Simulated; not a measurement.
# Bi4Cr4O12, PBE +U: a self-consistent calculation at fixed positions

Program: an electronic-structure code (development build), plane waves with its own PAW datasets. The cell is a known structure type with other elements put in, at an estimated volume. It was generated, and needn't be a real material.

## Input

Lengths are in Å, energies in eV and positions fractional. Keys for the starting density, mixing and convergence are left out.

```yaml
crystal:
  lattice:
    - [2.84402399, 1.64200518, 4.71382798]
    - [-2.84402399, 4.92600538, 0.0]
    - [8.53207197, -1.64200518, -4.71382798]
  atoms:
    - { symbol: Bi, position: [0.0, 0.0, 0.0] }
    - { symbol: Bi, position: [0.5, 0.0, 0.5] }
    - { symbol: Bi, position: [0.0, 0.5, 0.5] }
    - { symbol: Bi, position: [0.5, 0.5, 0.0] }
    - { symbol: Cr, position: [0.44218, 0.77891, 0.77891] }
    - { symbol: Cr, position: [0.94218, 0.77891, 0.27891] }
    - { symbol: Cr, position: [0.44218, 0.27891, 0.27891] }
    - { symbol: Cr, position: [0.94218, 0.27891, 0.77891] }
    - { symbol: O, position: [0.12766, 0.06511, 0.27064] }
    - { symbol: O, position: [0.62766, 0.06511, 0.77064] }
    - { symbol: O, position: [0.395955, 0.47617, 0.538935] }
    - { symbol: O, position: [0.895955, 0.47617, 0.038935] }
    - { symbol: O, position: [0.190425, 0.6017, 0.333405] }
    - { symbol: O, position: [0.690425, 0.6017, 0.833405] }
    - { symbol: O, position: [0.395955, 0.1017, 0.038935] }
    - { symbol: O, position: [0.895955, 0.1017, 0.538935] }
    - { symbol: O, position: [0.190425, 0.56511, 0.833405] }
    - { symbol: O, position: [0.690425, 0.56511, 0.333405] }
    - { symbol: O, position: [0.12766, 0.97617, 0.77064] }
    - { symbol: O, position: [0.62766, 0.97617, 0.27064] }
kpoints:
  mp_grid: { grid: [3, 4, 3], shift: [0.0, 0.0, 0.0] }
magnetization:
  spin_polarized: true
scf:
  occupations: { method: fermi_dirac }
hamiltonian:
  pseudopotentials: { kind: paw }
  xc: pbe
  hubbard:
    projectors: all-electron-ortho-atomic
    sites: [{ species: Cr, l: d, u_eff: 4.61 }]
basis:
  ecutwfc: 420
```

## Result

- Free energy: -69897.0162 eV per cell, -3494.8508 eV per atom (its zero depends on the PAW datasets)
- Energy extrapolated to zero smearing: -69897.0161 eV per cell
- Valence electrons: 188
- k-points at the start of the run: 19
- Spin: collinear
- Total spin moment of the cell: about 12.0 μB

Electrons near each atom are the smooth valence density's integral over a sphere (radii in Å: Bi 1.40, Cr 1.40, O 0.95). The spheres may overlap, only waves up to 11 Å⁻¹ are summed, and the values aren't ionic charges. The spin moments are the program's own, from other spheres that don't overlap.

| Atom | Electrons | Spin moment, μB |
|---|---|---|
| Bi 1 | 12.59 | 0.01 |
| Bi 2 | 12.59 | 0.01 |
| Bi 3 | 12.59 | 0.01 |
| Bi 4 | 12.59 | 0.01 |
| Cr 5 | 13.55 | 2.51 |
| Cr 6 | 13.55 | 2.51 |
| Cr 7 | 13.55 | 2.51 |
| Cr 8 | 13.55 | 2.51 |
| O 9 | 5.66 | -0.04 |
| O 10 | 5.66 | -0.04 |
| O 11 | 5.66 | -0.04 |
| O 12 | 5.66 | -0.04 |
| O 13 | 5.66 | -0.04 |
| O 14 | 5.66 | -0.04 |
| O 15 | 5.66 | -0.04 |
| O 16 | 5.66 | -0.04 |
| O 17 | 5.66 | -0.04 |
| O 18 | 5.66 | -0.04 |
| O 19 | 5.66 | -0.04 |
| O 20 | 5.66 | -0.04 |

Long-wave Fourier components of the smooth valence density, as its integral over the cell times exp(-iG·r), in electrons:

| h k l | d, Å | Re | Im |
|---|---|---|---|
| 1 1 -1 | 4.042 | -12.2 | -28.8 |
| 1 -1 1 | 4.042 | -12.2 | -28.8 |
| 0 0 2 | 4.042 | -12.2 | 28.8 |
| 1 1 -3 | 2.872 | 47.9 | 11.5 |
| 1 -1 -1 | 2.872 | 47.9 | 11.5 |
| 2 0 0 | 2.872 | 47.9 | 11.5 |
| 0 2 -2 | 2.844 | 45.8 | 0.00 |
| 1 -1 3 | 2.844 | 45.8 | 0.00 |
| 1 1 1 | 2.844 | 45.8 | 0.00 |
| 1 2 -3 | 2.435 | -17.6 | 13.9 |
| 1 -2 1 | 2.435 | 17.6 | -13.9 |
| 2 -1 2 | 2.435 | -17.6 | 13.9 |
| 2 1 0 | 2.435 | 17.6 | -13.9 |
| 0 1 -4 | 2.435 | 17.6 | -13.9 |

This state isn't known to be the ground state.
